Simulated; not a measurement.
# Ru2Tl, PBE: a self-consistent calculation at fixed positions

Program: an electronic-structure code (development build), plane waves with its own PAW datasets. The cell is a crystal's, with a point defect. It was generated, and needn't be a real material.

## Input

Lengths are in Å, energies in eV and positions fractional. Keys for the starting density, mixing and convergence are left out.

```yaml
crystal:
  lattice:
    - [3.599133, 0.011727, -3.603456]
    - [0.057291, 3.662765, 0.045564]
    - [3.509107, 0.102855, 3.51343]
  atoms:
    - { symbol: Ru, position: [0.046155, 0.964988, 0.954732] }
    - { symbol: Ru, position: [0.485047, 0.0692, 0.475956] }
    - { symbol: Tl, position: [0.438873, 0.54176, 0.950941] }
kpoints:
  mp_grid: { grid: [4, 5, 4], shift: [0.0, 0.5, 0.5] }
magnetization:
  spin_polarized: false
scf:
  occupations: { method: gaussian, width: 0.0975 }
  lower_state_search: "off"
hamiltonian:
  pseudopotentials: { kind: paw }
  xc: pbe
basis:
  ecutwfc: 420
```

## Result

- Free energy: -23193.7394 eV per cell, -7731.2465 eV per atom (its zero depends on the PAW datasets)
- Energy extrapolated to zero smearing: -23193.7042 eV per cell
- Valence electrons: 45
- k-points at the start of the run: 40
- Spin: not polarised

Electrons near each atom are the smooth valence density's integral over a sphere (radii in Å: Ru 1.40, Tl 1.40). The spheres may overlap, only waves up to 11 Å⁻¹ are summed, and the values aren't ionic charges.

| Atom | Electrons |
|---|---|
| Ru 1 | 14.65 |
| Ru 2 | 14.52 |
| Tl 3 | 11.34 |

Long-wave Fourier components of the smooth valence density, as its integral over the cell times exp(-iG·r), in electrons:

| h k l | d, Å | Re | Im |
|---|---|---|---|
| 1 0 0 | 5.093 | -9.87 | -8.90 |
| 0 0 1 | 4.963 | 9.14 | 4.77 |
| 0 1 0 | 3.660 | 13.0 | -0.10 |
| 1 0 -1 | 3.557 | 12.1 | -7.25 |
| 1 0 1 | 3.552 | 15.4 | -2.63 |
| 0 1 1 | 3.005 | -7.64 | 7.06 |
| 1 1 0 | 2.979 | 7.24 | 3.24 |
| 1 -1 0 | 2.966 | 5.42 | -5.44 |
| 0 1 -1 | 2.890 | -3.95 | 8.04 |
| 1 1 1 | 2.591 | 21.5 | 2.60 |
| 1 -1 -1 | 2.584 | 18.8 | -0.95 |
| 2 0 0 | 2.546 | 18.8 | 0.93 |
| 1 1 -1 | 2.518 | 20.1 | -7.62 |
| 1 -1 1 | 2.509 | 17.2 | 7.71 |

This state isn't known to be the ground state.
